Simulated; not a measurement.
# B5H9, LDA: a self-consistent calculation at fixed positions

Program: an electronic-structure code (development build), plane waves with its own PAW datasets. The cell is strained, with displaced atoms. It was generated, and needn't be a real material.

## Input

Lengths are in Å, energies in eV and positions fractional. Keys for the starting density, mixing and convergence are left out.

```yaml
crystal:
  lattice:
    - [0.11274, -0.030583, 5.384998]
    - [3.71458, -3.394838, 2.787871]
    - [3.718857, 3.511855, -2.637829]
  atoms:
    - { symbol: B, position: [0.203984, 0.99533, 0.984104] }
    - { symbol: H, position: [0.095755, 0.3232, 0.334559] }
    - { symbol: H, position: [0.415126, 0.680713, 0.334304] }
    - { symbol: H, position: [0.077328, 0.667336, 0.667436] }
    - { symbol: H, position: [0.758611, 0.316282, 0.673509] }
    - { symbol: H, position: [0.424914, 0.993826, 0.999647] }
    - { symbol: B, position: [0.000634, 0.183615, 0.1785] }
    - { symbol: B, position: [0.167268, 0.82376, 0.16504] }
    - { symbol: B, position: [0.009039, 0.822658, 0.824852] }
    - { symbol: B, position: [0.803963, 0.183129, 0.824542] }
    - { symbol: H, position: [0.983471, 0.973731, 0.280318] }
    - { symbol: H, position: [0.996505, 0.719231, 0.021139] }
    - { symbol: H, position: [0.701184, 0.9865, 0.739438] }
    - { symbol: H, position: [0.705812, 0.260794, 0.993156] }
kpoints:
  mp_grid: { grid: [4, 4, 4], shift: [0.5, 0.0, 0.0] }
magnetization:
  spin_polarized: false
scf:
  occupations: { method: fermi_dirac }
  lower_state_search: "off"
hamiltonian:
  pseudopotentials: { kind: paw }
  xc: lda
basis:
  ecutwfc: 420
```

## Result

- Free energy: -888.0818 eV per cell, -63.4344 eV per atom (its zero depends on the PAW datasets)
- Energy extrapolated to zero smearing: -888.0818 eV per cell
- Valence electrons: 24
- k-points at the start of the run: 32
- Spin: not polarised

Electrons near each atom are the smooth valence density's integral over a sphere (radii in Å: B 1.15, H 0.66). The spheres may overlap, only waves up to 11 Å⁻¹ are summed, and the values aren't ionic charges.

| Atom | Electrons |
|---|---|
| B 1 | 3.75 |
| H 2 | 0.73 |
| H 3 | 0.76 |
| H 4 | 0.74 |
| H 5 | 0.82 |
| H 6 | 0.79 |
| B 7 | 3.38 |
| B 8 | 3.81 |
| B 9 | 3.63 |
| B 10 | 3.74 |
| H 11 | 0.71 |
| H 12 | 0.76 |
| H 13 | 0.73 |
| H 14 | 0.82 |

Long-wave Fourier components of the smooth valence density, as its integral over the cell times exp(-iG·r), in electrons:

| h k l | d, Å | Re | Im |
|---|---|---|---|
| 0 0 1 | 5.129 | 7.12 | 0.27 |
| 0 1 0 | 4.963 | 6.84 | 0.24 |
| 1 1 0 | 4.446 | 7.81 | -0.96 |
| 1 0 -1 | 4.274 | 7.39 | -1.07 |
| 1 1 -1 | 4.263 | 7.45 | -1.33 |
| 1 0 0 | 4.211 | 7.30 | -1.37 |
| 0 1 1 | 3.713 | 4.70 | 0.33 |
| 0 1 -1 | 3.437 | 3.90 | -0.06 |
| 1 1 1 | 2.861 | -1.45 | -0.73 |
| 1 2 0 | 2.817 | -1.72 | -0.90 |
| 1 0 -2 | 2.783 | -1.77 | -0.96 |
| 1 0 1 | 2.731 | -1.79 | -1.21 |
| 1 1 -2 | 2.717 | -1.84 | -1.27 |
| 1 -1 -1 | 2.715 | -2.10 | -0.87 |

This state isn't known to be the ground state.
